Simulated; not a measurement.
# Bi3As3P2La2, PBEsol: a self-consistent calculation at fixed positions

Program: an electronic-structure code (development build), plane waves with its own PAW datasets. The cell is a stack of two films. It was generated, and needn't be a real material.

## Input

Lengths are in Å, energies in eV and positions fractional. Keys for the starting density, mixing and convergence are left out.

```yaml
crystal:
  lattice:
    - [4.344507, -0.002479, 0.021614]
    - [2.1744, -3.688583, -0.039221]
    - [0.090009, 0.24057, 17.309685]
  atoms:
    - { symbol: Bi, position: [0.150023, 0.45469, 0.044343] }
    - { symbol: Bi, position: [0.518372, 0.770935, 0.239311] }
    - { symbol: Bi, position: [0.858278, 0.07907, 0.44712] }
    - { symbol: As, position: [0.827477, 0.127977, 0.143012] }
    - { symbol: As, position: [0.11273, 0.468348, 0.33573] }
    - { symbol: As, position: [0.502911, 0.782761, 0.53217] }
    - { symbol: P, position: [0.719352, 0.040183, 0.639374] }
    - { symbol: P, position: [0.029097, 0.39401, 0.852574] }
    - { symbol: La, position: [0.413396, 0.705373, 0.75351] }
    - { symbol: La, position: [0.721627, 0.054401, 0.950292] }
kpoints:
  mp_grid: { grid: [5, 5, 1], shift: [0.0, 0.0, 0.5] }
magnetization:
  spin_polarized: false
scf:
  occupations: { method: fermi_dirac, width: 0.1146 }
  lower_state_search: "off"
hamiltonian:
  pseudopotentials: { kind: paw }
  xc: pbesol
basis:
  ecutwfc: 420
```

## Result

- Free energy: -64969.4144 eV per cell, -6496.9414 eV per atom (its zero depends on the PAW datasets)
- Energy extrapolated to zero smearing: -64969.2698 eV per cell
- Valence electrons: 122
- k-points at the start of the run: 13
- Spin: not polarised

Electrons near each atom are the smooth valence density's integral over a sphere (radii in Å: Bi 1.40, As 1.40, P 1.39, La 1.40). The spheres may overlap, only waves up to 11 Å⁻¹ are summed, and the values aren't ionic charges.

| Atom | Electrons |
|---|---|
| Bi 1 | 13.07 |
| Bi 2 | 12.77 |
| Bi 3 | 12.75 |
| As 4 | 13.89 |
| As 5 | 13.86 |
| As 6 | 13.82 |
| P 7 | 4.18 |
| P 8 | 4.49 |
| La 9 | 8.15 |
| La 10 | 8.43 |

Long-wave Fourier components of the smooth valence density, as its integral over the cell times exp(-iG·r), in electrons:

| h k l | d, Å | Re | Im |
|---|---|---|---|
| 0 0 1 | 17.304 | -1.50 | -23.2 |
| 0 0 2 | 8.652 | 8.15 | -1.64 |
| 0 0 3 | 5.768 | -6.39 | -4.36 |
| 0 0 4 | 4.326 | 11.1 | -5.07 |
| 1 1 0 | 3.745 | -0.02 | 1.08 |
| 1 0 0 | 3.741 | 1.29 | 8.23 |
| 0 1 0 | 3.686 | 3.43 | 3.92 |
| 1 0 1 | 3.674 | 12.2 | -12.4 |
| 1 1 -1 | 3.664 | -5.95 | 10.7 |
| 1 1 1 | 3.656 | 1.96 | 17.4 |
| 1 0 -1 | 3.639 | 7.31 | 9.51 |
| 0 1 -1 | 3.626 | -0.11 | -17.0 |
| 0 1 1 | 3.585 | -12.1 | -11.7 |
| 1 0 2 | 3.462 | 13.3 | 16.4 |

This state isn't known to be the ground state.
